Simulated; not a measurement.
# Fe2Si2La, r2SCAN: a self-consistent calculation at fixed positions

Program: an electronic-structure code (development build), plane waves with its own PAW datasets. The cell is a known structure type with other elements put in, then strained and with its atoms displaced. It was generated, and needn't be a real material.

## Input

Lengths are in Å, energies in eV and positions fractional. Keys for the starting density, mixing and convergence are left out.

```yaml
crystal:
  lattice:
    - [0.065309, 4.031873, -0.035752]
    - [3.988497, 0.065309, -0.020485]
    - [2.053544, 2.095086, -5.261941]
  atoms:
    - { symbol: Fe, position: [0.747159, 0.273027, 0.498375] }
    - { symbol: Fe, position: [0.254038, 0.741546, 0.490636] }
    - { symbol: Si, position: [0.382782, 0.400498, 0.230044] }
    - { symbol: Si, position: [0.61635, 0.621122, 0.768874] }
    - { symbol: La, position: [0.978299, 0.986327, 0.003218] }
kpoints:
  mp_grid: { grid: [5, 5, 4], shift: [0.5, 0.0, 0.5] }
magnetization:
  spin_polarized: false
scf:
  occupations: { method: fermi_dirac }
  lower_state_search: "off"
hamiltonian:
  pseudopotentials: { kind: paw }
  xc: r2scan
basis:
  ecutwfc: 500
```

## Result

- Free energy: -16515.3898 eV per cell, -3303.0780 eV per atom (its zero depends on the PAW datasets)
- Energy extrapolated to zero smearing: -16515.2800 eV per cell
- Valence electrons: 51
- k-points at the start of the run: 50
- Spin: not polarised

Electrons near each atom are the smooth valence density's integral over a sphere (radii in Å: Fe 1.40, Si 1.40, La 1.40). The spheres may overlap, only waves up to 11 Å⁻¹ are summed, and the values aren't ionic charges.

| Atom | Electrons |
|---|---|
| Fe 1 | 15.76 |
| Fe 2 | 15.77 |
| Si 3 | 3.71 |
| Si 4 | 3.64 |
| La 5 | 8.29 |

Long-wave Fourier components of the smooth valence density, as its integral over the cell times exp(-iG·r), in electrons:

| h k l | d, Å | Re | Im |
|---|---|---|---|
| 0 0 1 | 5.233 | -20.2 | -1.14 |
| 1 0 1 | 3.783 | 2.75 | 0.65 |
| 1 0 0 | 3.739 | 2.28 | 0.76 |
| 0 1 1 | 3.738 | 6.10 | 0.51 |
| 0 1 0 | 3.713 | 0.23 | 0.79 |
| 1 1 1 | 2.881 | -16.7 | 0.95 |
| 1 -1 0 | 2.789 | -16.6 | -0.61 |
| 1 0 2 | 2.661 | 4.55 | 0.35 |
| 0 1 2 | 2.638 | 0.80 | 0.01 |
| 0 0 2 | 2.616 | 22.5 | 1.32 |
| 1 0 -1 | 2.615 | 4.75 | 0.43 |
| 0 1 -1 | 2.613 | 5.30 | 0.14 |
| 1 1 2 | 2.545 | 23.3 | 0.90 |
| 1 1 0 | 2.503 | 23.1 | -0.43 |

This state isn't known to be the ground state.
